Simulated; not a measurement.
# NiNaAg3, r2SCAN: a self-consistent calculation at fixed positions

Program: an electronic-structure code (development build), plane waves with its own PAW datasets. The cell is a known structure type with other elements put in, at an estimated volume. It was generated, and needn't be a real material.

## Input

Lengths are in Å, energies in eV and positions fractional. Keys for the starting density, mixing and convergence are left out.

```yaml
crystal:
  lattice:
    - [4.186411, 0.0, 0.0]
    - [0.0, 4.186411, 0.0]
    - [0.0, 0.0, 4.186411]
  atoms:
    - { symbol: Ni, position: [0.0, 0.0, 0.0] }
    - { symbol: Na, position: [0.5, 0.5, 0.5] }
    - { symbol: Ag, position: [0.5, 0.0, 0.0] }
    - { symbol: Ag, position: [0.0, 0.5, 0.0] }
    - { symbol: Ag, position: [0.0, 0.0, 0.5] }
kpoints:
  mp_grid: { grid: [4, 4, 4], shift: [0.5, 0.5, 0.5] }
magnetization:
  spin_polarized: false
scf:
  occupations: { method: cold, width: 0.0176 }
  lower_state_search: "off"
hamiltonian:
  pseudopotentials: { kind: paw }
  xc: r2scan
basis:
  ecutwfc: 500
```

## Result

- Free energy: -30138.6161 eV per cell, -6027.7232 eV per atom (its zero depends on the PAW datasets)
- Energy extrapolated to zero smearing: -30138.6160 eV per cell
- Valence electrons: 84
- k-points at the start of the run: 4
- Spin: not polarised

Electrons near each atom are the smooth valence density's integral over a sphere (radii in Å: Ni 1.38, Na 1.40, Ag 1.40). The spheres may overlap, only waves up to 11 Å⁻¹ are summed, and the values aren't ionic charges.

| Atom | Electrons |
|---|---|
| Ni 1 | 20.15 |
| Na 2 | 8.40 |
| Ag 3 | 18.75 |
| Ag 4 | 18.75 |
| Ag 5 | 18.75 |

Long-wave Fourier components of the smooth valence density, as its integral over the cell times exp(-iG·r), in electrons:

| h k l | d, Å | Re | Im |
|---|---|---|---|
| 0 0 1 | 4.186 | 23.3 | 0.00 |
| 0 1 0 | 4.186 | 23.3 | 0.00 |
| 1 0 0 | 4.186 | 23.3 | 0.00 |
| 0 1 1 | 2.960 | 7.70 | 0.00 |
| 0 1 -1 | 2.960 | 7.70 | 0.00 |
| 1 0 1 | 2.960 | 7.70 | 0.00 |
| 1 0 -1 | 2.960 | 7.70 | 0.00 |
| 1 1 0 | 2.960 | 7.70 | 0.00 |
| 1 -1 0 | 2.960 | 7.70 | 0.00 |
| 1 1 1 | 2.417 | -25.2 | 0.00 |
| 1 1 -1 | 2.417 | -25.2 | 0.00 |
| 1 -1 1 | 2.417 | -25.2 | 0.00 |
| 1 -1 -1 | 2.417 | -25.2 | 0.00 |
| 0 0 2 | 2.093 | 43.1 | 0.00 |

This state isn't known to be the ground state.
